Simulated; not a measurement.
# Nd2Pb6, PBE: a self-consistent calculation at fixed positions

Program: an electronic-structure code (development build), plane waves with its own PAW datasets. The cell matches entry 1523882 of the Crystallography Open Database, at 0.966 times its volume per atom.

## Input

Lengths are in Å, energies in eV and positions fractional. Keys for the starting density, mixing and convergence are left out.

```yaml
crystal:
  lattice:
    - [4.79637511, 0.0, 4.79637511]
    - [0.0, 4.79637511, 0.0]
    - [4.79637511, 0.0, -4.79637511]
  atoms:
    - { symbol: Nd, position: [0.0, 0.0, 0.0], spin: 3.0 }
    - { symbol: Nd, position: [0.5, 0.0, 0.5], spin: -3.0 }
    - { symbol: Pb, position: [0.25, 0.5, 0.75] }
    - { symbol: Pb, position: [0.75, 0.5, 0.25] }
    - { symbol: Pb, position: [0.0, 0.0, 0.5] }
    - { symbol: Pb, position: [0.5, 0.0, 0.0] }
    - { symbol: Pb, position: [0.25, 0.5, 0.25] }
    - { symbol: Pb, position: [0.75, 0.5, 0.75] }
kpoints:
  mp_grid: { grid: [3, 4, 3], shift: [0.0, 0.0, 0.0] }
magnetization:
  spin_polarized: true
scf:
  occupations: { method: fermi_dirac, width: 0.1272 }
hamiltonian:
  pseudopotentials: { kind: paw }
  xc: pbe
basis:
  ecutwfc: 420
```

## Result

- Free energy: -86103.7615 eV per cell, -10762.9702 eV per atom (its zero depends on the PAW datasets)
- Energy extrapolated to zero smearing: -86103.5074 eV per cell
- Valence electrons: 112
- k-points at the start of the run: 19 (the crystal's symmetry wasn't imposed)
- Spin: collinear
- Total spin moment of the cell: about 0.0 μB

Electrons near each atom are the smooth valence density's integral over a sphere (radii in Å: Nd 1.40, Pb 1.40). The spheres may overlap, only waves up to 11 Å⁻¹ are summed, and the values aren't ionic charges. The spin moments are the program's own, from other spheres that don't overlap.

| Atom | Electrons | Spin moment, μB |
|---|---|---|
| Nd 1 | 11.61 | 3.44 |
| Nd 2 | 11.61 | -3.44 |
| Pb 3 | 12.09 | 0.00 |
| Pb 4 | 12.09 | 0.00 |
| Pb 5 | 12.09 | 0.00 |
| Pb 6 | 12.09 | 0.00 |
| Pb 7 | 12.09 | 0.00 |
| Pb 8 | 12.09 | 0.00 |

Long-wave Fourier components of the smooth valence density, as its integral over the cell times exp(-iG·r), in electrons:

| h k l | d, Å | Re | Im |
|---|---|---|---|
| 0 1 0 | 4.796 | -1.23 | 0.00 |
| 1 0 1 | 4.796 | -1.23 | 0.00 |
| 1 0 -1 | 4.796 | -1.23 | 0.00 |
| 0 0 2 | 3.392 | -1.82 | 0.00 |
| 1 1 1 | 3.392 | -1.81 | 0.00 |
| 1 1 -1 | 3.392 | -1.81 | 0.00 |
| 1 -1 1 | 3.392 | -1.81 | 0.00 |
| 1 -1 -1 | 3.392 | -1.81 | 0.00 |
| 2 0 0 | 3.392 | -1.82 | 0.00 |
| 0 1 2 | 2.769 | 52.8 | 0.00 |
| 0 1 -2 | 2.769 | 52.8 | 0.00 |
| 2 1 0 | 2.769 | 52.8 | 0.00 |
| 2 -1 0 | 2.769 | 52.8 | 0.00 |
| 0 2 0 | 2.398 | 43.4 | 0.00 |

This state isn't known to be the ground state. An open f shell has many self-consistent states, and a run often ends in a higher one.
